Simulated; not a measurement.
# Se4As3, r2SCAN: a self-consistent calculation at fixed positions

Program: an electronic-structure code (development build), plane waves with its own PAW datasets. The cell is a known structure type with other elements put in, then strained and with its atoms displaced. It was generated, and needn't be a real material.

## Input

Lengths are in Å, energies in eV and positions fractional. Keys for the starting density, mixing and convergence are left out.

```yaml
crystal:
  lattice:
    - [-0.019789, 3.744373, 0.00625]
    - [6.298165, -1.905224, -0.01011]
    - [3.174027, -0.026, -5.591851]
  atoms:
    - { symbol: Se, position: [0.625733, 0.239643, 0.041384] }
    - { symbol: Se, position: [0.389433, 0.775473, 0.963612] }
    - { symbol: Se, position: [0.148453, 0.276314, 0.553283] }
    - { symbol: Se, position: [0.856071, 0.729221, 0.459117] }
    - { symbol: As, position: [0.4843, 0.999893, 0.488981] }
    - { symbol: As, position: [0.739311, 0.511349, 0.217121] }
    - { symbol: As, position: [0.240471, 0.49262, 0.77717] }
kpoints:
  mp_grid: { grid: [5, 4, 3], shift: [0.5, 0.5, 0.5] }
magnetization:
  spin_polarized: false
scf:
  occupations: { method: fermi_dirac }
  lower_state_search: "off"
hamiltonian:
  pseudopotentials: { kind: paw }
  xc: r2scan
basis:
  ecutwfc: 500
```

## Result

- Free energy: -36502.8488 eV per cell, -5214.6927 eV per atom (its zero depends on the PAW datasets)
- Energy extrapolated to zero smearing: -36502.8064 eV per cell
- Valence electrons: 109
- k-points at the start of the run: 30
- Spin: not polarised

Electrons near each atom are the smooth valence density's integral over a sphere (radii in Å: Se 1.40, As 1.40). The spheres may overlap, only waves up to 11 Å⁻¹ are summed, and the values aren't ionic charges.

| Atom | Electrons |
|---|---|
| Se 1 | 15.24 |
| Se 2 | 15.16 |
| Se 3 | 15.18 |
| Se 4 | 15.21 |
| As 5 | 14.08 |
| As 6 | 14.20 |
| As 7 | 14.25 |

Long-wave Fourier components of the smooth valence density, as its integral over the cell times exp(-iG·r), in electrons:

| h k l | d, Å | Re | Im |
|---|---|---|---|
| 0 0 1 | 5.588 | -7.74 | -0.17 |
| 0 1 1 | 5.495 | -7.94 | -1.33 |
| 0 1 0 | 5.465 | -13.9 | 0.25 |
| 1 -1 0 | 3.550 | -11.0 | -0.89 |
| 1 0 0 | 3.534 | -14.1 | -0.47 |
| 1 -1 -1 | 3.247 | 7.74 | 0.84 |
| 1 0 1 | 3.224 | 10.3 | 4.58 |
| 0 1 2 | 3.214 | 6.59 | 3.98 |
| 0 1 -1 | 3.196 | -10.9 | 0.56 |
| 0 2 1 | 3.144 | -12.4 | 0.35 |
| 1 -1 1 | 2.796 | -45.7 | 0.83 |
| 1 0 -1 | 2.796 | -44.3 | -0.40 |
| 0 0 2 | 2.794 | 27.2 | -1.25 |
| 1 -2 -1 | 2.788 | 25.7 | 1.08 |

This state isn't known to be the ground state.
